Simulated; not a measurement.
# Ca3NP, PBE: a self-consistent calculation at fixed positions

Program: an electronic-structure code (development build), plane waves with its own PAW datasets. The cell is strained, with displaced atoms. It was generated, and needn't be a real material.

## Input

Lengths are in Å, energies in eV and positions fractional. Keys for the starting density, mixing and convergence are left out.

```yaml
crystal:
  lattice:
    - [4.69901, 0.057066, -0.01258]
    - [0.057066, 4.711648, -0.034082]
    - [-0.01258, -0.034082, 4.705862]
  atoms:
    - { symbol: Ca, position: [0.976132, 0.567077, 0.567617] }
    - { symbol: Ca, position: [0.504669, 0.995889, 0.469815] }
    - { symbol: Ca, position: [0.516897, 0.548808, 0.972555] }
    - { symbol: "N", position: [0.498932, 0.480058, 0.486702] }
    - { symbol: P, position: [0.975589, 0.002022, 0.975513] }
kpoints:
  mp_grid: { grid: [4, 4, 4], shift: [0.5, 0.5, 0.5] }
magnetization:
  spin_polarized: false
scf:
  occupations: { method: fermi_dirac }
  lower_state_search: "off"
hamiltonian:
  pseudopotentials: { kind: paw }
  xc: pbe
basis:
  ecutwfc: 420
```

## Result

- Free energy: -6594.6593 eV per cell, -1318.9319 eV per atom (its zero depends on the PAW datasets)
- Energy extrapolated to zero smearing: -6594.6593 eV per cell
- Valence electrons: 40
- k-points at the start of the run: 32
- Spin: not polarised

Electrons near each atom are the smooth valence density's integral over a sphere (radii in Å: Ca 1.40, N 1.02, P 1.39). The spheres may overlap, only waves up to 11 Å⁻¹ are summed, and the values aren't ionic charges.

| Atom | Electrons |
|---|---|
| Ca 1 | 8.64 |
| Ca 2 | 8.61 |
| Ca 3 | 8.62 |
| N 4 | 4.82 |
| P 5 | 4.36 |

Long-wave Fourier components of the smooth valence density, as its integral over the cell times exp(-iG·r), in electrons:

| h k l | d, Å | Re | Im |
|---|---|---|---|
| 0 1 0 | 4.710 | -7.59 | 4.95 |
| 0 0 1 | 4.705 | -7.96 | 3.15 |
| 1 0 0 | 4.698 | -8.68 | 2.68 |
| 1 1 0 | 3.367 | -0.21 | 0.07 |
| 0 1 -1 | 3.353 | 0.91 | 3.64 |
| 1 0 -1 | 3.333 | 1.19 | -3.27 |
| 1 0 1 | 3.316 | 0.14 | 3.27 |
| 0 1 1 | 3.305 | -1.92 | -3.87 |
| 1 -1 0 | 3.287 | 0.87 | -1.83 |
| 1 1 -1 | 2.757 | 12.9 | -3.26 |
| 1 1 1 | 2.720 | 12.2 | -3.84 |
| 1 -1 1 | 2.703 | 13.1 | 3.86 |
| 1 -1 -1 | 2.686 | 11.0 | 3.81 |
| 0 2 0 | 2.355 | 14.4 | -5.03 |

This state isn't known to be the ground state.
